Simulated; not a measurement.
# Cr2C2Mg, a composed functional: a self-consistent calculation at fixed positions

Program: an electronic-structure code (development build), plane waves with its own PAW datasets. The cell is a known structure type with other elements put in, at an estimated volume. It was generated, and needn't be a real material.

## Input

Lengths are in Å, energies in eV and positions fractional. Keys for the starting density, mixing and convergence are left out.

```yaml
crystal:
  lattice:
    - [3.278657, 0.0, 0.0]
    - [-1.639329, 2.839403, 0.0]
    - [0.0, 0.0, 5.647601]
  atoms:
    - { symbol: Cr, position: [0.33333, 0.66667, 0.3773] }
    - { symbol: Cr, position: [0.66667, 0.33333, 0.6227] }
    - { symbol: C, position: [0.33333, 0.66667, 0.7346] }
    - { symbol: C, position: [0.66667, 0.33333, 0.2654] }
    - { symbol: Mg, position: [0.0, 0.0, 0.0] }
kpoints:
  mp_grid: { grid: [6, 6, 3], shift: [0.0, 0.0, 0.0] }
magnetization:
  spin_polarized: false
scf:
  occupations: { method: methfessel_paxton, width: 0.2615 }
  lower_state_search: "off"
hamiltonian:
  pseudopotentials: { kind: paw }
  xc:
    exchange: { pbe: { weight: 1.0, kappa: 1.015, mu: 0.2018 } }
    correlation: lda
basis:
  ecutwfc: 420
```

## Result

- Free energy: -9242.7512 eV per cell, -1848.5502 eV per atom (its zero depends on the PAW datasets)
- Energy extrapolated to zero smearing: -9242.7486 eV per cell
- Valence electrons: 46
- k-points at the start of the run: 17
- Spin: not polarised

Electrons near each atom are the smooth valence density's integral over a sphere (radii in Å: Cr 1.40, C 1.06, Mg 1.40). The spheres may overlap, only waves up to 11 Å⁻¹ are summed, and the values aren't ionic charges.

| Atom | Electrons |
|---|---|
| Cr 1 | 14.52 |
| Cr 2 | 14.52 |
| C 3 | 4.04 |
| C 4 | 4.04 |
| Mg 5 | 9.19 |

Long-wave Fourier components of the smooth valence density, as its integral over the cell times exp(-iG·r), in electrons:

| h k l | d, Å | Re | Im |
|---|---|---|---|
| 0 0 1 | 5.648 | -9.54 | 0.00 |
| 0 1 0 | 2.839 | -4.51 | 0.00 |
| 1 0 0 | 2.839 | -4.51 | 0.00 |
| 1 -1 0 | 2.839 | -4.51 | 0.00 |
| 0 0 2 | 2.824 | 2.95 | 0.00 |
| 0 1 1 | 2.537 | 19.4 | 0.00 |
| 0 1 -1 | 2.537 | 6.17 | 0.00 |
| 1 0 1 | 2.537 | 6.17 | 0.00 |
| 1 0 -1 | 2.537 | 19.4 | 0.00 |
| 1 -1 1 | 2.537 | 19.4 | 0.00 |
| 1 -1 -1 | 2.537 | 6.17 | 0.00 |
| 0 1 2 | 2.002 | -4.24 | 0.00 |
| 0 1 -2 | 2.002 | 17.8 | 0.00 |
| 1 0 2 | 2.002 | 17.8 | 0.00 |

This state isn't known to be the ground state.
